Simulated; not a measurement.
# NiLa3B, r2SCAN: a self-consistent calculation at fixed positions

Program: an electronic-structure code (development build), plane waves with its own PAW datasets. The cell is a known structure type with other elements put in, then strained and with its atoms displaced. It was generated, and needn't be a real material.

## Input

Lengths are in Å, energies in eV and positions fractional. Keys for the starting density, mixing and convergence are left out.

```yaml
crystal:
  lattice:
    - [4.889371, 0.074351, 0.065782]
    - [0.074351, 4.925586, 0.111997]
    - [0.065782, 0.111997, 4.724154]
  atoms:
    - { symbol: Ni, position: [0.004378, 0.003305, 0.003791] }
    - { symbol: La, position: [0.993042, 0.504667, 0.485331] }
    - { symbol: La, position: [0.495628, 0.991716, 0.501908] }
    - { symbol: La, position: [0.507613, 0.506969, 0.007948] }
    - { symbol: B, position: [0.487085, 0.492978, 0.498917] }
kpoints:
  mp_grid: { grid: [4, 4, 4], shift: [0.5, 0.0, 0.5] }
magnetization:
  spin_polarized: false
scf:
  occupations: { method: fermi_dirac }
  lower_state_search: "off"
hamiltonian:
  pseudopotentials: { kind: paw }
  xc: r2scan
basis:
  ecutwfc: 500
```

## Result

- Free energy: -24793.1134 eV per cell, -4958.6227 eV per atom (its zero depends on the PAW datasets)
- Energy extrapolated to zero smearing: -24793.0191 eV per cell
- Valence electrons: 54
- k-points at the start of the run: 32
- Spin: not polarised

Electrons near each atom are the smooth valence density's integral over a sphere (radii in Å: Ni 1.38, La 1.40, B 1.15). The spheres may overlap, only waves up to 11 Å⁻¹ are summed, and the values aren't ionic charges.

| Atom | Electrons |
|---|---|
| Ni 1 | 17.28 |
| La 2 | 8.47 |
| La 3 | 8.45 |
| La 4 | 8.54 |
| B 5 | 3.20 |

Long-wave Fourier components of the smooth valence density, as its integral over the cell times exp(-iG·r), in electrons:

| h k l | d, Å | Re | Im |
|---|---|---|---|
| 0 1 0 | 4.920 | 6.43 | 0.47 |
| 1 0 0 | 4.886 | 6.47 | -0.19 |
| 0 0 1 | 4.719 | 6.62 | -1.33 |
| 1 1 0 | 3.519 | 11.4 | -1.40 |
| 0 1 1 | 3.486 | 11.5 | 0.04 |
| 1 0 1 | 3.440 | 11.5 | -0.69 |
| 1 -1 0 | 3.417 | 11.5 | -0.28 |
| 1 0 -1 | 3.351 | 11.5 | 0.50 |
| 0 1 -1 | 3.330 | 11.4 | -0.79 |
| 1 1 1 | 2.894 | 23.1 | -1.05 |
| 1 -1 -1 | 2.786 | 22.2 | 0.24 |
| 1 1 -1 | 2.754 | 21.9 | -0.56 |
| 1 -1 1 | 2.750 | 21.9 | -0.23 |
| 0 2 0 | 2.460 | 21.1 | -0.54 |

This state isn't known to be the ground state.
